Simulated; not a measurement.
# SeCo, PBEsol: a self-consistent calculation at fixed positions

Program: an electronic-structure code (development build), plane waves with its own PAW datasets. The cell is a known structure type with other elements put in, at an estimated volume. It was generated, and needn't be a real material.

## Input

Lengths are in Å, energies in eV and positions fractional. Keys for the starting density, mixing and convergence are left out.

```yaml
crystal:
  lattice:
    - [0.0, 2.690881, 2.690881]
    - [2.690881, 0.0, 2.690881]
    - [2.690881, 2.690881, 0.0]
  atoms:
    - { symbol: Se, position: [0.5, 0.5, 0.5] }
    - { symbol: Co, position: [0.0, 0.0, 0.0] }
kpoints:
  mp_grid: { grid: [6, 6, 6], shift: [0.0, 0.0, 0.0] }
magnetization:
  spin_polarized: false
scf:
  occupations: { method: fermi_dirac }
  lower_state_search: "off"
hamiltonian:
  pseudopotentials: { kind: paw }
  xc: pbesol
basis:
  ecutwfc: 420
```

## Result

- Free energy: -10516.1740 eV per cell, -5258.0870 eV per atom (its zero depends on the PAW datasets)
- Energy extrapolated to zero smearing: -10516.0941 eV per cell
- Valence electrons: 33
- k-points at the start of the run: 16
- Spin: not polarised

Electrons near each atom are the smooth valence density's integral over a sphere (radii in Å: Se 1.40, Co 1.39). The spheres may overlap, only waves up to 11 Å⁻¹ are summed, and the values aren't ionic charges.

| Atom | Electrons |
|---|---|
| Se 1 | 14.95 |
| Co 2 | 16.23 |

Long-wave Fourier components of the smooth valence density, as the integral over the cell of the density times exp(-iG·r), in electrons:

| h k l | d, Å | Re | Im |
|---|---|---|---|
| 0 0 1 | 3.107 | 1.70 | 0.00 |
| 0 1 0 | 3.107 | 1.70 | 0.00 |
| 1 0 0 | 3.107 | 1.70 | 0.00 |
| 1 1 1 | 3.107 | 1.70 | 0.00 |
| 0 1 1 | 2.691 | 21.8 | 0.00 |
| 1 0 1 | 2.691 | 21.8 | 0.00 |
| 1 1 0 | 2.691 | 21.8 | 0.00 |
| 0 1 -1 | 1.903 | 16.6 | 0.00 |
| 1 0 -1 | 1.903 | 16.6 | 0.00 |
| 1 1 2 | 1.903 | 16.6 | 0.00 |
| 1 2 1 | 1.903 | 16.6 | 0.00 |
| 1 -1 0 | 1.903 | 16.6 | 0.00 |
| 2 1 1 | 1.903 | 16.6 | 0.00 |
| 1 1 -1 | 1.623 | 1.65 | 0.00 |

This state isn't known to be the ground state. Spin polarisation was switched off, and a magnetic state may lie much lower.
